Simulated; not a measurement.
# Li2BiCl6, PBE: a self-consistent calculation at fixed positions

Program: an electronic-structure code (development build), plane waves with its own PAW datasets. The cell is a known structure type with other elements put in, at an estimated volume. It was generated, and needn't be a real material.

## Input

Lengths are in Å, energies in eV and positions fractional. Keys for the starting density, mixing and convergence are left out.

```yaml
crystal:
  lattice:
    - [0.0, 4.845663, 4.845663]
    - [4.845663, 0.0, 4.845663]
    - [4.845663, 4.845663, 0.0]
  atoms:
    - { symbol: Li, position: [0.25, 0.25, 0.25] }
    - { symbol: Li, position: [0.75, 0.75, 0.75] }
    - { symbol: Bi, position: [0.0, 0.0, 0.0] }
    - { symbol: Cl, position: [0.76, 0.24, 0.24] }
    - { symbol: Cl, position: [0.24, 0.76, 0.24] }
    - { symbol: Cl, position: [0.24, 0.76, 0.76] }
    - { symbol: Cl, position: [0.76, 0.24, 0.76] }
    - { symbol: Cl, position: [0.24, 0.24, 0.76] }
    - { symbol: Cl, position: [0.76, 0.76, 0.24] }
kpoints:
  mp_grid: { grid: [3, 3, 3], shift: [0.0, 0.0, 0.0] }
magnetization:
  spin_polarized: false
scf:
  occupations: { method: fermi_dirac }
  lower_state_search: "off"
hamiltonian:
  pseudopotentials: { kind: paw }
  xc: pbe
basis:
  ecutwfc: 420
```

## Result

- Free energy: -19288.3728 eV per cell, -2143.1525 eV per atom (its zero depends on the PAW datasets)
- Energy extrapolated to zero smearing: -19288.3347 eV per cell
- Valence electrons: 63
- k-points at the start of the run: 4
- Spin: not polarised

Electrons near each atom are the smooth valence density's integral over a sphere (radii in Å: Li 1.40, Bi 1.40, Cl 1.28). The spheres may overlap, only waves up to 11 Å⁻¹ are summed, and the values aren't ionic charges.

| Atom | Electrons |
|---|---|
| Li 1 | 2.07 |
| Li 2 | 2.07 |
| Bi 3 | 13.42 |
| Cl 4 | 6.32 |
| Cl 5 | 6.32 |
| Cl 6 | 6.32 |
| Cl 7 | 6.32 |
| Cl 8 | 6.32 |
| Cl 9 | 6.32 |

Long-wave Fourier components of the smooth valence density, as its integral over the cell times exp(-iG·r), in electrons:

| h k l | d, Å | Re | Im |
|---|---|---|---|
| 0 0 1 | 5.595 | 14.1 | 0.00 |
| 0 1 0 | 5.595 | 14.1 | 0.00 |
| 1 0 0 | 5.595 | 14.1 | 0.00 |
| 1 1 1 | 5.595 | 14.1 | 0.00 |
| 0 1 1 | 4.846 | 18.0 | 0.00 |
| 1 0 1 | 4.846 | 18.0 | 0.00 |
| 1 1 0 | 4.846 | 18.0 | 0.00 |
| 0 1 -1 | 3.426 | 4.21 | 0.00 |
| 1 0 -1 | 3.426 | 4.21 | 0.00 |
| 1 1 2 | 3.426 | 4.21 | 0.00 |
| 1 2 1 | 3.426 | 4.21 | 0.00 |
| 1 -1 0 | 3.426 | 4.21 | 0.00 |
| 2 1 1 | 3.426 | 4.21 | 0.00 |
| 0 1 2 | 2.922 | 7.18 | 0.00 |

This state isn't known to be the ground state.
